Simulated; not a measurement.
# Ag4Lu, a composed functional: a self-consistent calculation at fixed positions

Program: an electronic-structure code (development build), plane waves with its own PAW datasets. The cell is strained, with displaced atoms. It was generated, and needn't be a real material.

## Input

Lengths are in Å, energies in eV and positions fractional. Keys for the starting density, mixing and convergence are left out.

```yaml
crystal:
  lattice:
    - [0.003788, -0.002745, 4.07327]
    - [3.266984, -3.280714, 2.041875]
    - [3.256626, 3.274144, -2.035799]
  atoms:
    - { symbol: Ag, position: [0.393599, 0.798117, 0.589586] }
    - { symbol: Ag, position: [0.222141, 0.402746, 0.794131] }
    - { symbol: Ag, position: [0.607537, 0.200306, 0.399848] }
    - { symbol: Ag, position: [0.831086, 0.613126, 0.214626] }
    - { symbol: Lu, position: [0.018007, 0.001327, 0.014912] }
kpoints:
  mp_grid: { grid: [5, 4, 4], shift: [0.5, 0.5, 0.0] }
magnetization:
  spin_polarized: false
scf:
  occupations: { method: fermi_dirac }
  lower_state_search: "off"
hamiltonian:
  pseudopotentials: { kind: paw }
  xc:
    exchange: { pbe: { weight: 1.0, kappa: 0.862, mu: 0.2612 } }
    correlation: pbe
basis:
  ecutwfc: 420
```

## Result

- Free energy: -45286.2738 eV per cell, -9057.2548 eV per atom (its zero depends on the PAW datasets)
- Energy extrapolated to zero smearing: -45286.2457 eV per cell
- Valence electrons: 101
- k-points at the start of the run: 40
- Spin: not polarised

Electrons near each atom are the smooth valence density's integral over a sphere (radii in Å: Ag 1.40, Lu 1.40). The spheres may overlap, only waves up to 11 Å⁻¹ are summed, and the values aren't ionic charges.

| Atom | Electrons |
|---|---|
| Ag 1 | 18.24 |
| Ag 2 | 18.20 |
| Ag 3 | 18.24 |
| Ag 4 | 18.24 |
| Lu 5 | 23.01 |

Long-wave Fourier components of the smooth valence density, as its integral over the cell times exp(-iG·r), in electrons:

| h k l | d, Å | Re | Im |
|---|---|---|---|
| 0 1 0 | 4.628 | 5.47 | 1.12 |
| 0 0 1 | 4.618 | 2.40 | -3.03 |
| 1 1 -1 | 3.461 | 4.27 | -1.41 |
| 1 1 0 | 3.458 | 5.42 | 2.81 |
| 1 0 0 | 3.457 | 5.85 | -3.57 |
| 1 0 -1 | 3.452 | 3.96 | 2.55 |
| 0 1 -1 | 3.276 | 4.37 | 1.81 |
| 0 1 1 | 3.262 | 7.52 | -3.48 |
| 1 2 -1 | 2.381 | 5.11 | -1.75 |
| 1 2 0 | 2.377 | 54.7 | -7.15 |
| 1 1 -2 | 2.376 | 55.2 | -3.68 |
| 1 -1 0 | 2.376 | 3.96 | -2.15 |
| 1 0 1 | 2.376 | 54.8 | -6.34 |
| 1 1 1 | 2.373 | 4.53 | 0.66 |

This state isn't known to be the ground state.
